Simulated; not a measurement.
# Sr2Ti2O4, r2SCAN +U: a self-consistent calculation at fixed positions

Program: an electronic-structure code (development build), plane waves with its own PAW datasets. The cell is a known structure type with other elements put in, at an estimated volume. It was generated, and needn't be a real material.

## Input

Lengths are in Å, energies in eV and positions fractional. Keys for the starting density, mixing and convergence are left out.

```yaml
crystal:
  lattice:
    - [3.589488, 0.0, 0.0]
    - [1.794744, -8.219071, 0.0]
    - [0.0, 0.0, -3.947933]
  atoms:
    - { symbol: Sr, position: [0.3314, 0.3372, 0.75] }
    - { symbol: Sr, position: [0.6686, 0.6628, 0.25] }
    - { symbol: Ti, position: [0.061, 0.878, 0.75], spin: 1.0 }
    - { symbol: Ti, position: [0.939, 0.122, 0.25], spin: 1.0 }
    - { symbol: O, position: [0.945, 0.11, 0.75] }
    - { symbol: O, position: [0.055, 0.89, 0.25] }
    - { symbol: O, position: [0.178, 0.644, 0.75] }
    - { symbol: O, position: [0.822, 0.356, 0.25] }
kpoints:
  mp_grid: { grid: [5, 3, 5], shift: [0.5, 0.5, 0.5] }
magnetization:
  spin_polarized: true
scf:
  occupations: { method: fermi_dirac }
hamiltonian:
  pseudopotentials: { kind: paw }
  xc: r2scan
  hubbard:
    projectors: all-electron-ortho-atomic
    sites: [{ species: Ti, l: d, u_eff: 1.09 }]
total_charge: 2
basis:
  ecutwfc: 500
```

## Result

- Free energy: -14425.5897 eV per cell, -1803.1987 eV per atom (its zero depends on the PAW datasets)
- Energy extrapolated to zero smearing: -14425.5771 eV per cell
- Valence electrons: 66
- k-points at the start of the run: 38 (the crystal's symmetry wasn't imposed)
- Spin: collinear
- Total spin moment of the cell: about 1.3 μB

Electrons near each atom are the smooth valence density's integral over a sphere (radii in Å: Sr 1.40, Ti 1.40, O 0.95). The spheres may overlap, only waves up to 11 Å⁻¹ are summed, and the values aren't ionic charges. The spin moments are the program's own, from other spheres that don't overlap.

| Atom | Electrons | Spin moment, μB |
|---|---|---|
| Sr 1 | 8.01 | 0.01 |
| Sr 2 | 8.01 | 0.01 |
| Ti 3 | 11.47 | 0.33 |
| Ti 4 | 11.47 | 0.33 |
| O 5 | 5.81 | -0.02 |
| O 6 | 5.81 | -0.02 |
| O 7 | 5.64 | -0.02 |
| O 8 | 5.64 | -0.02 |

Long-wave Fourier components of the smooth valence density, as its integral over the cell times exp(-iG·r), in electrons:

| h k l | d, Å | Re | Im |
|---|---|---|---|
| 0 1 0 | 8.219 | 8.29 | 0.00 |
| 0 2 0 | 4.109 | -5.73 | 0.00 |
| 0 1 1 | 3.559 | -3.20 | 0.00 |
| 0 1 -1 | 3.559 | 3.20 | 0.00 |
| 1 0 0 | 3.507 | 22.9 | 0.00 |
| 1 1 0 | 3.507 | 22.9 | 0.00 |
| 1 2 0 | 3.003 | 10.9 | 0.00 |
| 1 -1 0 | 3.003 | 10.9 | 0.00 |
| 0 2 1 | 2.847 | -4.35 | 0.00 |
| 0 2 -1 | 2.847 | 4.35 | 0.00 |
| 0 3 0 | 2.740 | 3.29 | 0.00 |
| 1 0 1 | 2.622 | 16.3 | 0.00 |
| 1 0 -1 | 2.622 | -16.3 | 0.00 |
| 1 1 1 | 2.622 | -16.3 | 0.00 |

This state isn't known to be the ground state.
